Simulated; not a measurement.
# NMn, PBEsol: a self-consistent calculation at fixed positions

Program: an electronic-structure code (development build), plane waves with its own PAW datasets. The cell is a slab in vacuum. It was generated, and needn't be a real material.

## Input

Lengths are in Å, energies in eV and positions fractional. Keys for the starting density, mixing and convergence are left out.

```yaml
crystal:
  lattice:
    - [2.913378, 0.0, 0.0]
    - [-1.428655, -4.868944, 0.0]
    - [0.0, 0.0, 17.6491283]
  atoms:
    - { symbol: "N", position: [0.797714, 0.345129, 0.51838981] }
    - { symbol: Mn, position: [0.418079, 0.617529, 0.48161019] }
kpoints:
  mp_grid: { grid: [6, 4, 1], shift: [0.5, 0.5, 0.0] }
magnetization:
  spin_polarized: false
scf:
  occupations: { method: fermi_dirac }
  lower_state_search: "off"
hamiltonian:
  pseudopotentials: { kind: paw }
  xc: pbesol
efield:
  axis: 3
  dipole_correction: true
basis:
  ecutwfc: 420
```

## Result

- Free energy: -4240.8788 eV per cell, -2120.4394 eV per atom (its zero depends on the PAW datasets)
- Energy extrapolated to zero smearing: -4240.7418 eV per cell
- Valence electrons: 20
- k-points at the start of the run: 12
- Spin: not polarised

Electrons near each atom are the smooth valence density's integral over a sphere (radii in Å: N 1.02, Mn 1.40). The spheres may overlap, only waves up to 11 Å⁻¹ are summed, and the values aren't ionic charges.

| Atom | Electrons |
|---|---|
| N 1 | 4.36 |
| Mn 2 | 14.10 |

Long-wave Fourier components of the smooth valence density, as its integral over the cell times exp(-iG·r), in electrons:

| h k l | d, Å | Re | Im |
|---|---|---|---|
| 0 0 1 | 17.649 | -19.6 | -1.09 |
| 0 0 2 | 8.825 | 18.5 | 2.09 |
| 0 0 3 | 5.883 | -16.8 | -2.93 |
| 0 1 0 | 4.869 | -11.9 | 4.78 |
| 0 1 1 | 4.694 | 13.1 | -3.91 |
| 0 1 -1 | 4.694 | 10.3 | -5.53 |
| 0 0 4 | 4.412 | 14.7 | 3.61 |
| 0 1 2 | 4.263 | -13.7 | 2.97 |
| 0 1 -2 | 4.263 | -8.47 | 6.10 |
| 0 1 3 | 3.751 | 13.8 | -2.04 |
| 0 1 -3 | 3.751 | 6.49 | -6.47 |
| 0 0 5 | 3.530 | -12.6 | -4.13 |
| 0 1 4 | 3.269 | -13.5 | 1.15 |
| 0 1 -4 | 3.269 | -4.53 | 6.65 |

This state isn't known to be the ground state.
